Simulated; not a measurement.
# S4Au2Tl2, PBE0: a self-consistent calculation at fixed positions

Program: an electronic-structure code (development build), plane waves with its own PAW datasets. The cell is a known structure type with other elements put in, at an estimated volume. It was generated, and needn't be a real material.

## Input

Lengths are in Å, energies in eV and positions fractional. Keys for the starting density, mixing and convergence are left out.

```yaml
crystal:
  lattice:
    - [1.72961, 2.99577, 0.0]
    - [-1.72961, 2.99577, 0.0]
    - [0.0, 0.0, 16.152766]
  atoms:
    - { symbol: S, position: [0.0, 0.0, 0.156] }
    - { symbol: S, position: [0.0, 0.0, 0.656] }
    - { symbol: S, position: [0.0, 0.0, 0.344] }
    - { symbol: S, position: [0.0, 0.0, 0.844] }
    - { symbol: Au, position: [0.0, 0.0, 0.5] }
    - { symbol: Au, position: [0.0, 0.0, 0.0] }
    - { symbol: Tl, position: [0.3333, 0.3334, 0.25] }
    - { symbol: Tl, position: [0.6666, 0.6667, 0.75] }
kpoints:
  mp_grid: { grid: [4, 4, 1], shift: [0, 0, 0] }
magnetization:
  spin_polarized: false
scf:
  occupations: { method: fermi_dirac, width: 0.0378 }
hamiltonian:
  pseudopotentials: { kind: paw }
  xc: pbe0
basis:
  ecutwfc: 420
```

## Result

The hybrid ran on the mesh above. Its free energy and density were then corrected to a 6×6×2 mesh, by adding the change that a PBE run showed between the two meshes.

- Free energy: -52795.6107 eV per cell, -6599.4513 eV per atom (its zero depends on the PAW datasets)
- Valence electrons: 88
- k-points at the start of the run: 7
- Spin: not polarised

Electrons near each atom are the smooth valence density's integral over a sphere (radii in Å: S 1.32, Au 1.40, Tl 1.40). The spheres may overlap, only waves up to 11 Å⁻¹ are summed, and the values aren't ionic charges.

| Atom | Electrons |
|---|---|
| S 1 | 5.49 |
| S 2 | 5.49 |
| S 3 | 5.49 |
| S 4 | 5.49 |
| Au 5 | 17.66 |
| Au 6 | 17.66 |
| Tl 7 | 11.57 |
| Tl 8 | 11.57 |

Long-wave Fourier components of the smooth valence density, as its integral over the cell times exp(-iG·r), in electrons:

| h k l | d, Å | Re | Im |
|---|---|---|---|
| 0 0 2 | 8.076 | 3.82 | 0.00 |
| 0 0 4 | 4.038 | 35.5 | 0.00 |
| 0 1 0 | 2.996 | 26.9 | 0.00 |
| 1 0 0 | 2.996 | 26.9 | 0.00 |
| 1 1 0 | 2.996 | 26.9 | 0.00 |
| 0 1 1 | 2.946 | -11.8 | 0.00 |
| 0 1 -1 | 2.946 | 11.8 | 0.00 |
| 1 0 1 | 2.946 | -11.8 | 0.00 |
| 1 0 -1 | 2.946 | 11.8 | 0.00 |
| 1 1 1 | 2.946 | 11.8 | 0.00 |
| 1 1 -1 | 2.946 | -11.8 | 0.00 |
| 0 1 2 | 2.809 | 24.8 | 0.00 |
| 0 1 -2 | 2.809 | 24.8 | 0.00 |
| 1 0 2 | 2.809 | 24.8 | 0.00 |

This state isn't known to be the ground state.
